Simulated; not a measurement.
# WBa2ZnO6, a composed functional: a self-consistent calculation at fixed positions

Program: an electronic-structure code (development build), plane waves with its own PAW datasets. The cell is a slab in vacuum. It was generated, and needn't be a real material.

## Input

Lengths are in Å, energies in eV and positions fractional. Keys for the starting density, mixing and convergence are left out.

```yaml
crystal:
  lattice:
    - [5.630367, 0.0, 0.0]
    - [2.983989, 5.12225, 0.0]
    - [0.0, 0.0, 12.158534]
  atoms:
    - { symbol: W, position: [0.148964, 0.100423, 0.146457] }
    - { symbol: Ba, position: [0.476947, 0.424703, 0.246665] }
    - { symbol: Ba, position: [0.802435, 0.777777, 0.051064] }
    - { symbol: Zn, position: [0.817845, 0.761714, 0.328274] }
    - { symbol: O, position: [0.413944, 0.973309, 0.243938] }
    - { symbol: O, position: [0.291185, 0.294521, 0.058899] }
    - { symbol: O, position: [0.830908, 0.268332, 0.039442] }
    - { symbol: O, position: [0.963305, 0.966202, 0.225094] }
    - { symbol: O, position: [0.998039, 0.382673, 0.237834] }
    - { symbol: O, position: [0.294218, 0.831331, 0.05658] }
kpoints:
  mp_grid: { grid: [4, 4, 1], shift: [0.0, 0.5, 0.0] }
magnetization:
  spin_polarized: false
scf:
  occupations: { method: fermi_dirac }
  lower_state_search: "off"
hamiltonian:
  pseudopotentials: { kind: paw }
  xc:
    exchange: { pbe: { weight: 1.0, kappa: 1.029, mu: 0.2318 } }
    correlation: lda
basis:
  ecutwfc: 420
```

## Result

- Free energy: -29382.0363 eV per cell, -2938.2036 eV per atom (its zero depends on the PAW datasets)
- Energy extrapolated to zero smearing: -29381.9507 eV per cell
- Valence electrons: 82
- k-points at the start of the run: 8
- Spin: not polarised

Electrons near each atom are the smooth valence density's integral over a sphere (radii in Å: W 1.40, Ba 1.40, Zn 1.40, O 0.95). The spheres may overlap, only waves up to 11 Å⁻¹ are summed, and the values aren't ionic charges.

| Atom | Electrons |
|---|---|
| W 1 | 14.32 |
| Ba 2 | 7.37 |
| Ba 3 | 7.36 |
| Zn 4 | 10.98 |
| O 5 | 5.87 |
| O 6 | 5.63 |
| O 7 | 5.57 |
| O 8 | 5.80 |
| O 9 | 5.81 |
| O 10 | 5.82 |

Long-wave Fourier components of the smooth valence density, as its integral over the cell times exp(-iG·r), in electrons:

| h k l | d, Å | Re | Im |
|---|---|---|---|
| 0 0 1 | 12.159 | 30.2 | -56.3 |
| 0 0 2 | 6.079 | -13.5 | -20.2 |
| 0 1 0 | 5.122 | 12.0 | -0.44 |
| 1 1 0 | 5.002 | -8.87 | -8.23 |
| 1 0 0 | 4.865 | 12.1 | -1.51 |
| 0 1 1 | 4.720 | 6.64 | -17.7 |
| 0 1 -1 | 4.720 | 6.56 | 0.33 |
| 1 1 1 | 4.626 | -2.15 | -2.56 |
| 1 1 -1 | 4.626 | 8.71 | -16.7 |
| 1 0 1 | 4.517 | 2.58 | -17.8 |
| 1 0 -1 | 4.517 | 5.55 | -0.23 |
| 0 0 3 | 4.053 | 8.45 | 0.64 |
| 0 1 2 | 3.917 | -15.8 | -9.23 |
| 0 1 -2 | 3.917 | 10.0 | 7.78 |

This state isn't known to be the ground state.
